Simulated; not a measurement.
# Ga4Sr4Sn4, r2SCAN: a self-consistent calculation at fixed positions

Program: an electronic-structure code (development build), plane waves with its own PAW datasets. The cell matches entry 1539879 of the Crystallography Open Database, at 1.004 times its volume per atom.

## Input

Lengths are in Å, energies in eV and positions fractional. Keys for the starting density, mixing and convergence are left out.

```yaml
crystal:
  lattice:
    - [4.558871, 0.0, 0.0]
    - [-2.279436, 3.948101, 0.0]
    - [0.0, 0.0, 18.692174]
  atoms:
    - { symbol: Ga, position: [0.3333, 0.6667, 0.1617] }
    - { symbol: Ga, position: [0.6666, 0.3333, 0.6617] }
    - { symbol: Ga, position: [0.3333, 0.6667, 0.3383] }
    - { symbol: Ga, position: [0.6667, 0.3334, 0.8383] }
    - { symbol: Sr, position: [0.0, 0.0, 0.0] }
    - { symbol: Sr, position: [0.0, 0.0, 0.5] }
    - { symbol: Sn, position: [0.3333, 0.6667, 0.6162] }
    - { symbol: Sn, position: [0.6666, 0.3333, 0.1162] }
    - { symbol: Sn, position: [0.3333, 0.6667, 0.8838] }
    - { symbol: Sn, position: [0.6667, 0.3334, 0.3838] }
    - { symbol: Sr, position: [0.0, 0.0, 0.25] }
    - { symbol: Sr, position: [0.0, 0.0, 0.75] }
kpoints:
  mp_grid: { grid: [5, 5, 1], shift: [0.0, 0.0, 0.5] }
magnetization:
  spin_polarized: false
scf:
  occupations: { method: fermi_dirac }
  lower_state_search: "off"
hamiltonian:
  pseudopotentials: { kind: paw }
  xc: r2scan
basis:
  ecutwfc: 500
```

## Result

- Free energy: -53543.6737 eV per cell, -4461.9728 eV per atom (its zero depends on the PAW datasets)
- Energy extrapolated to zero smearing: -53543.6482 eV per cell
- Valence electrons: 148
- k-points at the start of the run: 9
- Spin: not polarised

Electrons near each atom are the smooth valence density's integral over a sphere (radii in Å: Ga 1.40, Sr 1.40, Sn 1.40). The spheres may overlap, only waves up to 11 Å⁻¹ are summed, and the values aren't ionic charges.

| Atom | Electrons |
|---|---|
| Ga 1 | 11.99 |
| Ga 2 | 11.99 |
| Ga 3 | 11.99 |
| Ga 4 | 11.99 |
| Sr 5 | 7.98 |
| Sr 6 | 7.98 |
| Sn 7 | 12.34 |
| Sn 8 | 12.34 |
| Sn 9 | 12.34 |
| Sn 10 | 12.34 |
| Sr 11 | 8.12 |
| Sr 12 | 8.12 |

Long-wave Fourier components of the smooth valence density, as its integral over the cell times exp(-iG·r), in electrons:

| h k l | d, Å | Re | Im |
|---|---|---|---|
| 0 0 2 | 9.346 | -16.4 | 0.00 |
| 0 0 4 | 4.673 | -41.6 | 0.00 |
| 0 1 0 | 3.948 | -16.8 | 0.01 |
| 1 0 0 | 3.948 | -16.8 | -0.01 |
| 1 -1 0 | 3.948 | -16.8 | -0.01 |
| 1 0 1 | 3.863 | -7.43 | 0.00 |
| 1 0 -1 | 3.863 | 7.43 | 0.00 |
| 0 1 1 | 3.863 | 7.43 | 0.00 |
| 0 1 -1 | 3.863 | -7.43 | 0.00 |
| 1 -1 1 | 3.863 | 7.43 | 0.00 |
| 1 -1 -1 | 3.863 | -7.43 | 0.00 |
| 1 0 2 | 3.637 | 6.71 | 0.01 |
| 1 0 -2 | 3.637 | 6.72 | -0.01 |
| 0 1 2 | 3.637 | 6.71 | -0.01 |

This state isn't known to be the ground state.
